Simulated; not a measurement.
# In2Ni2O5, PBE: a self-consistent calculation at fixed positions

Program: an electronic-structure code (development build), plane waves with its own PAW datasets. The cell is a crystal's, with a point defect. It was generated, and needn't be a real material.

## Input

Lengths are in Å, energies in eV and positions fractional. Keys for the starting density, mixing and convergence are left out.

```yaml
crystal:
  lattice:
    - [3.338199, -0.044324, -0.005752]
    - [-1.707485, 2.897999, 0.010838]
    - [-0.021048, 0.033643, 11.993189]
  atoms:
    - { symbol: In, position: [0.954826, 0.977883, 0.00143] }
    - { symbol: In, position: [0.033178, 0.041155, 0.495076] }
    - { symbol: Ni, position: [0.67089, 0.30922, 0.262308] }
    - { symbol: Ni, position: [0.319899, 0.644485, 0.750387] }
    - { symbol: O, position: [0.710853, 0.355697, 0.082976] }
    - { symbol: O, position: [0.657187, 0.337144, 0.420807] }
    - { symbol: O, position: [0.349398, 0.715671, 0.918994] }
    - { symbol: O, position: [0.02338, 0.030171, 0.2624] }
    - { symbol: O, position: [0.9801, 0.005452, 0.758909] }
kpoints:
  mp_grid: { grid: [6, 6, 2], shift: [0.0, 0.0, 0.5] }
magnetization:
  spin_polarized: false
scf:
  occupations: { method: fermi_dirac }
  lower_state_search: "off"
hamiltonian:
  pseudopotentials: { kind: paw }
  xc: pbe
basis:
  ecutwfc: 420
```

## Result

- Free energy: -25706.8739 eV per cell, -2856.3193 eV per atom (its zero depends on the PAW datasets)
- Energy extrapolated to zero smearing: -25706.7671 eV per cell
- Valence electrons: 92
- k-points at the start of the run: 36
- Spin: not polarised

Electrons near each atom are the smooth valence density's integral over a sphere (radii in Å: In 1.40, Ni 1.38, O 0.95). The spheres may overlap, only waves up to 11 Å⁻¹ are summed, and the values aren't ionic charges.

| Atom | Electrons |
|---|---|
| In 1 | 11.84 |
| In 2 | 11.60 |
| Ni 3 | 18.16 |
| Ni 4 | 17.89 |
| O 5 | 5.67 |
| O 6 | 5.74 |
| O 7 | 5.69 |
| O 8 | 5.63 |
| O 9 | 5.60 |

Long-wave Fourier components of the smooth valence density, as its integral over the cell times exp(-iG·r), in electrons:

| h k l | d, Å | Re | Im |
|---|---|---|---|
| 0 0 1 | 11.993 | 3.71 | -3.31 |
| 0 0 2 | 5.997 | -13.2 | 9.17 |
| 0 0 3 | 3.998 | 3.59 | -6.60 |
| 0 0 4 | 2.998 | 43.7 | -1.76 |
| 1 -1 0 | 2.920 | 1.23 | -0.14 |
| 0 1 0 | 2.875 | 3.99 | -6.57 |
| 1 0 0 | 2.854 | 4.68 | 4.36 |
| 1 -1 -1 | 2.841 | 24.6 | 1.81 |
| 1 -1 1 | 2.834 | -30.0 | 7.73 |
| 0 1 1 | 2.799 | -29.2 | 6.11 |
| 0 1 -1 | 2.792 | 27.8 | 9.30 |
| 1 0 -1 | 2.776 | -28.1 | -0.78 |
| 1 0 1 | 2.776 | 26.6 | 0.78 |
| 1 -1 -2 | 2.631 | 16.3 | -1.75 |

This state isn't known to be the ground state.
